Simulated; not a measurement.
# Rb6Zr, r2SCAN: a self-consistent calculation at fixed positions

Program: an electronic-structure code (development build), plane waves with its own PAW datasets. The cell is a crystal's, with a point defect. It was generated, and needn't be a real material.

## Input

Lengths are in Å, energies in eV and positions fractional. Keys for the starting density, mixing and convergence are left out.

```yaml
crystal:
  lattice:
    - [-0.01918, 5.336371, -0.014089]
    - [5.465605, -0.01918, -0.051636]
    - [2.834592, 2.688985, -11.886907]
  atoms:
    - { symbol: Rb, position: [0.488401, 0.992604, 0.998881] }
    - { symbol: Rb, position: [0.988864, 0.458028, 0.997344] }
    - { symbol: Rb, position: [0.7671, 0.248216, 0.495179] }
    - { symbol: Rb, position: [0.249678, 0.774245, 0.512027] }
    - { symbol: Rb, position: [0.368713, 0.392478, 0.236372] }
    - { symbol: Rb, position: [0.617993, 0.639834, 0.754051] }
    - { symbol: Zr, position: [0.073432, 0.109033, 0.762416] }
kpoints:
  mp_grid: { grid: [4, 4, 2], shift: [0.5, 0.5, 0.5] }
magnetization:
  spin_polarized: false
scf:
  occupations: { method: fermi_dirac, width: 0.0351 }
  lower_state_search: "off"
hamiltonian:
  pseudopotentials: { kind: paw }
  xc: r2scan
basis:
  ecutwfc: 500
```

## Result

- Free energy: -23856.1884 eV per cell, -3408.0269 eV per atom (its zero depends on the PAW datasets)
- Energy extrapolated to zero smearing: -23856.1684 eV per cell
- Valence electrons: 66
- k-points at the start of the run: 16
- Spin: not polarised

Electrons near each atom are the smooth valence density's integral over a sphere (radii in Å: Rb 1.40, Zr 1.40). The spheres may overlap, only waves up to 11 Å⁻¹ are summed, and the values aren't ionic charges.

| Atom | Electrons |
|---|---|
| Rb 1 | 7.49 |
| Rb 2 | 7.49 |
| Rb 3 | 7.48 |
| Rb 4 | 7.48 |
| Rb 5 | 7.46 |
| Rb 6 | 7.50 |
| Zr 7 | 9.81 |

Long-wave Fourier components of the smooth valence density, as its integral over the cell times exp(-iG·r), in electrons:

| h k l | d, Å | Re | Im |
|---|---|---|---|
| 0 0 1 | 11.852 | 1.86 | 12.1 |
| 0 0 2 | 5.926 | 4.26 | 0.42 |
| 0 1 1 | 5.347 | -4.77 | 6.07 |
| 0 1 0 | 5.303 | -0.84 | -6.34 |
| 1 0 1 | 5.212 | -4.91 | 7.18 |
| 1 0 0 | 5.200 | -0.27 | -4.48 |
| 0 1 2 | 4.535 | 4.38 | 4.16 |
| 0 1 -1 | 4.455 | 2.80 | -8.85 |
| 1 0 2 | 4.433 | -0.02 | 5.56 |
| 1 0 -1 | 4.411 | 3.45 | -7.43 |
| 0 0 3 | 3.951 | -3.31 | -6.37 |
| 1 -1 0 | 3.832 | -3.29 | 3.82 |
| 1 1 1 | 3.804 | -3.16 | 1.27 |
| 1 -1 -1 | 3.656 | 2.53 | -5.24 |

This state isn't known to be the ground state.
